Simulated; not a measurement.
# Pb2CoTeO6, r2SCAN: a self-consistent calculation at fixed positions

Program: an electronic-structure code (development build), plane waves with its own PAW datasets. The cell is a slab in vacuum. It was generated, and needn't be a real material.

## Input

Lengths are in Å, energies in eV and positions fractional. Keys for the starting density, mixing and convergence are left out.

```yaml
crystal:
  lattice:
    - [5.907008, 0.0, 0.0]
    - [0.418994, -5.711223, 0.0]
    - [0.0, 0.0, 19.35488975]
  atoms:
    - { symbol: Pb, position: [0.401355, 0.855057, 0.54483359] }
    - { symbol: Pb, position: [0.920723, 0.377116, 0.54441979] }
    - { symbol: Co, position: [0.878949, 0.867116, 0.43916551] }
    - { symbol: Te, position: [0.355962, 0.370992, 0.4444656] }
    - { symbol: O, position: [0.899322, 0.862687, 0.56083449] }
    - { symbol: O, position: [0.630606, 0.145325, 0.44020101] }
    - { symbol: O, position: [0.429786, 0.345011, 0.53781099] }
    - { symbol: O, position: [0.160607, 0.605054, 0.44601285] }
    - { symbol: O, position: [0.153463, 0.148358, 0.44475546] }
    - { symbol: O, position: [0.642383, 0.616979, 0.4461308] }
kpoints:
  mp_grid: { grid: [3, 3, 1], shift: [0.5, 0.5, 0.0] }
magnetization:
  spin_polarized: false
scf:
  occupations: { method: fermi_dirac }
  lower_state_search: "off"
hamiltonian:
  pseudopotentials: { kind: paw }
  xc: r2scan
efield:
  axis: 3
  dipole_correction: true
  amplitude: 0.236
basis:
  ecutwfc: 500
```

## Result

- Free energy: -39367.6068 eV per cell, -3936.7607 eV per atom (its zero depends on the PAW datasets)
- Energy extrapolated to zero smearing: -39367.5424 eV per cell
- Valence electrons: 97
- k-points at the start of the run: 5
- Spin: not polarised

Electrons near each atom are the smooth valence density's integral over a sphere (radii in Å: Pb 1.40, Co 1.39, Te 1.40, O 0.95). The spheres may overlap, only waves up to 11 Å⁻¹ are summed, and the values aren't ionic charges.

| Atom | Electrons |
|---|---|
| Pb 1 | 11.66 |
| Pb 2 | 11.67 |
| Co 3 | 16.00 |
| Te 4 | 15.56 |
| O 5 | 5.39 |
| O 6 | 5.61 |
| O 7 | 5.72 |
| O 8 | 5.88 |
| O 9 | 5.75 |
| O 10 | 5.52 |

Long-wave Fourier components of the smooth valence density, as its integral over the cell times exp(-iG·r), in electrons:

| h k l | d, Å | Re | Im |
|---|---|---|---|
| 0 0 1 | 19.355 | -90.5 | -8.72 |
| 0 0 2 | 9.677 | 72.6 | 15.6 |
| 0 0 3 | 6.452 | -47.1 | -19.4 |
| 1 0 0 | 5.891 | 1.91 | -0.80 |
| 0 1 0 | 5.711 | -1.21 | 0.71 |
| 1 0 1 | 5.636 | -1.65 | 0.91 |
| 1 0 -1 | 5.636 | -1.43 | 1.08 |
| 0 1 1 | 5.478 | 0.78 | -0.38 |
| 0 1 -1 | 5.478 | 2.08 | -0.54 |
| 1 0 2 | 5.032 | 0.64 | -1.21 |
| 1 0 -2 | 5.032 | 0.34 | -1.89 |
| 0 1 2 | 4.919 | -1.04 | -0.33 |
| 0 1 -2 | 4.919 | -3.04 | -0.17 |
| 0 0 4 | 4.839 | 18.9 | 19.4 |

This state isn't known to be the ground state.
